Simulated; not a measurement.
# As3CoNd, r2SCAN: a self-consistent calculation at fixed positions

Program: an electronic-structure code (development build), plane waves with its own PAW datasets. The cell is a known structure type with other elements put in, then strained and with its atoms displaced. It was generated, and needn't be a real material.

## Input

Lengths are in Å, energies in eV and positions fractional. Keys for the starting density, mixing and convergence are left out.

```yaml
crystal:
  lattice:
    - [4.531212, -0.085086, -0.20757]
    - [-0.085086, 4.215116, 0.08805]
    - [-0.20757, 0.08805, 4.447183]
  atoms:
    - { symbol: As, position: [0.557727, 0.510742, 0.005333] }
    - { symbol: As, position: [0.01773, 0.491741, 0.535419] }
    - { symbol: As, position: [0.525934, 0.009848, 0.494204] }
    - { symbol: Co, position: [0.493828, 0.512897, 0.49383] }
    - { symbol: Nd, position: [0.05464, 0.034706, 0.988923] }
kpoints:
  mp_grid: { grid: [4, 4, 4], shift: [0.5, 0.0, 0.5] }
magnetization:
  spin_polarized: false
scf:
  occupations: { method: gaussian, width: 0.042 }
  lower_state_search: standard
hamiltonian:
  pseudopotentials: { kind: paw }
  xc: r2scan
basis:
  ecutwfc: 500
```

## Result

- Free energy: -27068.6556 eV per cell, -5413.7311 eV per atom (its zero depends on the PAW datasets)
- Energy extrapolated to zero smearing: -27068.6508 eV per cell
- Valence electrons: 76
- k-points at the start of the run: 32
- Spin: not polarised

Electrons near each atom are the smooth valence density's integral over a sphere (radii in Å: As 1.40, Co 1.39, Nd 1.40). The spheres may overlap, only waves up to 11 Å⁻¹ are summed, and the values aren't ionic charges.

| Atom | Electrons |
|---|---|
| As 1 | 14.39 |
| As 2 | 14.41 |
| As 3 | 14.61 |
| Co 4 | 18.01 |
| Nd 5 | 11.65 |

Long-wave Fourier components of the smooth valence density, as its integral over the cell times exp(-iG·r), in electrons:

| h k l | d, Å | Re | Im |
|---|---|---|---|
| 1 0 0 | 4.514 | -17.1 | 1.18 |
| 0 0 1 | 4.431 | -17.1 | 1.96 |
| 0 1 0 | 4.210 | -17.5 | -1.40 |
| 1 0 -1 | 3.317 | 9.76 | -2.83 |
| 1 -1 0 | 3.136 | 9.09 | 0.45 |
| 0 1 1 | 3.112 | 9.26 | -2.02 |
| 1 0 1 | 3.027 | 10.1 | 5.27 |
| 1 1 0 | 3.025 | 7.45 | -5.43 |
| 0 1 -1 | 2.996 | 8.37 | 0.66 |
| 1 -1 -1 | 2.678 | 21.1 | -5.21 |
| 1 1 -1 | 2.538 | 18.2 | -6.40 |
| 1 1 1 | 2.460 | 17.5 | -10.2 |
| 1 -1 1 | 2.456 | 18.5 | -8.71 |
| 2 0 0 | 2.257 | 35.3 | -11.5 |

This state isn't known to be the ground state.
